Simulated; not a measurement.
# Ti3O12Ca4, PBE: a self-consistent calculation at fixed positions

Program: an electronic-structure code (development build), plane waves with its own PAW datasets. The cell is a crystal's, with a point defect. It was generated, and needn't be a real material.

## Input

Lengths are in Å, energies in eV and positions fractional. Keys for the starting density, mixing and convergence are left out.

```yaml
crystal:
  lattice:
    - [3.85079447, 3.85079447, 0.0]
    - [-3.85079447, 3.85079447, 0.0]
    - [0.0, 0.0, 7.70158895]
  atoms:
    - { symbol: Ti, position: [0.0, 0.0, 0.5] }
    - { symbol: Ti, position: [0.5, 0.5, 0.0] }
    - { symbol: Ti, position: [0.5, 0.5, 0.5] }
    - { symbol: O, position: [0.25, 0.75, 0.0], spin: 0.5 }
    - { symbol: O, position: [0.25, 0.75, 0.5] }
    - { symbol: O, position: [0.75, 0.25, 0.0], spin: 0.5 }
    - { symbol: O, position: [0.75, 0.25, 0.5] }
    - { symbol: O, position: [0.25, 0.25, 0.0], spin: 0.5 }
    - { symbol: O, position: [0.25, 0.25, 0.5] }
    - { symbol: O, position: [0.75, 0.75, 0.0], spin: 0.5 }
    - { symbol: O, position: [0.75, 0.75, 0.5] }
    - { symbol: O, position: [0.0, 0.0, 0.25], spin: 0.5 }
    - { symbol: O, position: [0.0, 0.0, 0.75], spin: 0.5 }
    - { symbol: O, position: [0.5, 0.5, 0.25] }
    - { symbol: O, position: [0.5, 0.5, 0.75] }
    - { symbol: Ca, position: [0.5, 0.0, 0.25] }
    - { symbol: Ca, position: [0.5, 0.0, 0.75] }
    - { symbol: Ca, position: [0.0, 0.5, 0.25] }
    - { symbol: Ca, position: [0.0, 0.5, 0.75] }
kpoints:
  mp_grid: { grid: [4, 4, 3], shift: [0.5, 0.5, 0.5] }
magnetization:
  spin_polarized: true
scf:
  occupations: { method: fermi_dirac, width: 0.0931 }
hamiltonian:
  pseudopotentials: { kind: paw }
  xc: pbe
basis:
  ecutwfc: 420
total_charge: -1
```

## Result

- Free energy: -21584.6417 eV per cell, -1136.0338 eV per atom (its zero depends on the PAW datasets)
- Energy extrapolated to zero smearing: -21584.5592 eV per cell
- Valence electrons: 149
- k-points at the start of the run: 6
- Spin: collinear
- Total spin moment of the cell: about 2.9 μB

Electrons near each atom are the smooth valence density's integral over a sphere (radii in Å: Ti 1.40, O 0.95, Ca 1.40). The spheres may overlap, only waves up to 11 Å⁻¹ are summed, and the values aren't ionic charges. The spin moments are the program's own, from other spheres that don't overlap.

| Atom | Electrons | Spin moment, μB |
|---|---|---|
| Ti 1 | 12.39 | -0.03 |
| Ti 2 | 12.42 | -0.06 |
| Ti 3 | 12.38 | -0.01 |
| O 4 | 5.53 | 0.46 |
| O 5 | 5.76 | 0.03 |
| O 6 | 5.53 | 0.46 |
| O 7 | 5.76 | 0.03 |
| O 8 | 5.53 | 0.46 |
| O 9 | 5.76 | 0.03 |
| O 10 | 5.53 | 0.46 |
| O 11 | 5.76 | 0.03 |
| O 12 | 5.55 | 0.36 |
| O 13 | 5.55 | 0.36 |
| O 14 | 5.76 | 0.05 |
| O 15 | 5.76 | 0.05 |
| Ca 16 | 8.37 | -0.01 |
| Ca 17 | 8.37 | -0.01 |
| Ca 18 | 8.37 | -0.01 |
| Ca 19 | 8.37 | -0.01 |

Long-wave Fourier components of the smooth valence density, as its integral over the cell times exp(-iG·r), in electrons:

| h k l | d, Å | Re | Im |
|---|---|---|---|
| 0 0 1 | 7.702 | -10.7 | 0.00 |
| 0 1 0 | 5.446 | -9.81 | 0.00 |
| 1 0 0 | 5.446 | -9.81 | 0.00 |
| 0 1 1 | 4.447 | -9.09 | 0.00 |
| 0 1 -1 | 4.447 | -9.09 | 0.00 |
| 1 0 1 | 4.447 | -9.09 | 0.00 |
| 1 0 -1 | 4.447 | -9.09 | 0.00 |
| 0 0 2 | 3.851 | 19.1 | 0.00 |
| 1 1 0 | 3.851 | 19.2 | 0.00 |
| 1 -1 0 | 3.851 | 19.2 | 0.00 |
| 1 1 1 | 3.444 | -7.88 | 0.00 |
| 1 1 -1 | 3.444 | -7.88 | 0.00 |
| 1 -1 1 | 3.444 | -7.88 | 0.00 |
| 1 -1 -1 | 3.444 | -7.88 | 0.00 |

This state isn't known to be the ground state.
